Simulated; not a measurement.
# Cd2C2O6, r2SCAN: a self-consistent calculation at fixed positions

Program: an electronic-structure code (development build), plane waves with its own PAW datasets. The cell is a slab in vacuum. It was generated, and needn't be a real material.

## Input

Lengths are in Å, energies in eV and positions fractional. Keys for the starting density, mixing and convergence are left out.

```yaml
crystal:
  lattice:
    - [4.942277, 0.0, 0.0]
    - [-2.460776, -5.497486, 0.0]
    - [0.0, 0.0, 15.181311]
  atoms:
    - { symbol: Cd, position: [0.739995, 0.139157, 0.174401] }
    - { symbol: Cd, position: [0.435573, 0.530479, 0.036594] }
    - { symbol: C, position: [0.088971, 0.840919, 0.106465] }
    - { symbol: C, position: [0.395712, 0.426886, 0.243642] }
    - { symbol: O, position: [0.369707, 0.825728, 0.103767] }
    - { symbol: O, position: [0.968723, 0.889732, 0.182898] }
    - { symbol: O, position: [0.932831, 0.770119, 0.036545] }
    - { symbol: O, position: [0.11119, 0.43148, 0.241443] }
    - { symbol: O, position: [0.496391, 0.383112, 0.164056] }
    - { symbol: O, position: [0.952037, 0.285731, 0.043729] }
kpoints:
  mp_grid: { grid: [4, 4, 1], shift: [0.5, 0.5, 0.0] }
magnetization:
  spin_polarized: false
scf:
  occupations: { method: gaussian, width: 0.0365 }
  lower_state_search: "off"
hamiltonian:
  pseudopotentials: { kind: paw }
  xc: r2scan
basis:
  ecutwfc: 500
```

## Result

- Free energy: -20440.5504 eV per cell, -2044.0550 eV per atom (its zero depends on the PAW datasets)
- Energy extrapolated to zero smearing: -20440.5473 eV per cell
- Valence electrons: 84
- k-points at the start of the run: 8
- Spin: not polarised

Electrons near each atom are the smooth valence density's integral over a sphere (radii in Å: Cd 1.40, C 1.06, O 0.95). The spheres may overlap, only waves up to 11 Å⁻¹ are summed, and the values aren't ionic charges.

| Atom | Electrons |
|---|---|
| Cd 1 | 18.65 |
| Cd 2 | 18.58 |
| C 3 | 5.14 |
| C 4 | 4.19 |
| O 5 | 5.78 |
| O 6 | 5.78 |
| O 7 | 5.91 |
| O 8 | 5.66 |
| O 9 | 5.78 |
| O 10 | 5.39 |

Long-wave Fourier components of the smooth valence density, as the integral over the cell of the density times exp(-iG·r), in electrons:

| h k l | d, Å | Re | Im |
|---|---|---|---|
| 0 0 1 | 15.181 | 53.3 | -51.2 |
| 0 0 2 | 7.591 | 2.52 | -48.1 |
| 0 1 0 | 5.497 | -9.80 | -6.11 |
| 0 1 1 | 5.169 | -19.1 | 1.69 |
| 0 1 -1 | 5.169 | 0.94 | 3.43 |
| 0 0 3 | 5.060 | -10.8 | -13.9 |
| 1 0 0 | 4.511 | -5.24 | 4.05 |
| 1 -1 0 | 4.505 | 4.52 | 16.8 |
| 0 1 2 | 4.452 | -16.5 | 11.0 |
| 0 1 -2 | 4.452 | -10.1 | 18.6 |
| 1 0 1 | 4.324 | -0.33 | 1.22 |
| 1 0 -1 | 4.324 | -12.9 | 0.33 |
| 1 -1 1 | 4.319 | 16.9 | 13.2 |
| 1 -1 -1 | 4.319 | -2.97 | 6.25 |

This state isn't known to be the ground state.
